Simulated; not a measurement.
# O6Sr2Hf2, r2SCAN: a self-consistent calculation at fixed positions

Program: an electronic-structure code (development build), plane waves with its own PAW datasets. The cell is disordered. It was generated, and needn't be a real material.

## Input

Lengths are in Å, energies in eV and positions fractional. Keys for the starting density, mixing and convergence are left out.

```yaml
crystal:
  lattice:
    - [5.474146, -0.274924, -0.085117]
    - [0.103643, 5.003737, -0.86965]
    - [-1.032914, 0.718155, 5.737934]
  atoms:
    - { symbol: O, position: [0.712208, 0.991541, 0.755808] }
    - { symbol: O, position: [0.691817, 0.421702, 0.243992] }
    - { symbol: O, position: [0.944089, 0.162685, 0.334312] }
    - { symbol: O, position: [0.254244, 0.526002, 0.094365] }
    - { symbol: O, position: [0.805527, 0.09097, 0.04699] }
    - { symbol: O, position: [0.450397, 0.27275, 0.068098] }
    - { symbol: Sr, position: [0.552792, 0.888425, 0.317661] }
    - { symbol: Sr, position: [0.732466, 0.497308, 0.809697] }
    - { symbol: Hf, position: [0.201937, 0.128663, 0.71398] }
    - { symbol: Hf, position: [0.076161, 0.611679, 0.433718] }
kpoints:
  mp_grid: { grid: [4, 4, 3], shift: [0.5, 0.5, 0.5] }
magnetization:
  spin_polarized: false
scf:
  occupations: { method: fermi_dirac, width: 0.0149 }
  lower_state_search: "off"
hamiltonian:
  pseudopotentials: { kind: paw }
  xc: r2scan
basis:
  ecutwfc: 500
```

## Result

- Free energy: -41976.8213 eV per cell, -4197.6821 eV per atom (its zero depends on the PAW datasets)
- Energy extrapolated to zero smearing: -41976.8179 eV per cell
- Valence electrons: 108
- k-points at the start of the run: 24
- Spin: not polarised

Electrons near each atom are the smooth valence density's integral over a sphere (radii in Å: O 0.95, Sr 1.40, Hf 1.40). The spheres may overlap, only waves up to 11 Å⁻¹ are summed, and the values aren't ionic charges.

| Atom | Electrons |
|---|---|
| O 1 | 5.56 |
| O 2 | 5.58 |
| O 3 | 5.54 |
| O 4 | 5.49 |
| O 5 | 5.48 |
| O 6 | 5.54 |
| Sr 7 | 8.17 |
| Sr 8 | 8.10 |
| Hf 9 | 23.75 |
| Hf 10 | 23.86 |

Long-wave Fourier components of the smooth valence density, as the integral over the cell of the density times exp(-iG·r), in electrons:

| h k l | d, Å | Re | Im |
|---|---|---|---|
| 0 0 1 | 5.750 | -13.8 | 1.34 |
| 1 0 0 | 5.371 | 17.1 | -11.6 |
| 0 1 0 | 5.070 | -1.50 | -11.4 |
| 1 0 -1 | 4.383 | -32.2 | 11.8 |
| 0 1 -1 | 3.914 | -9.46 | -33.2 |
| 1 -1 0 | 3.757 | -4.29 | -3.42 |
| 0 1 1 | 3.700 | 18.3 | 4.50 |
| 1 1 0 | 3.620 | -11.1 | 4.37 |
| 1 0 1 | 3.586 | -9.87 | 13.2 |
| 1 1 -1 | 3.337 | -8.27 | 9.24 |
| 1 -1 -1 | 3.295 | 1.83 | -20.9 |
| 1 -1 1 | 3.014 | 23.8 | 27.0 |
| 0 0 2 | 2.875 | -12.7 | 5.37 |
| 1 1 1 | 2.848 | 29.5 | -10.2 |

This state isn't known to be the ground state.
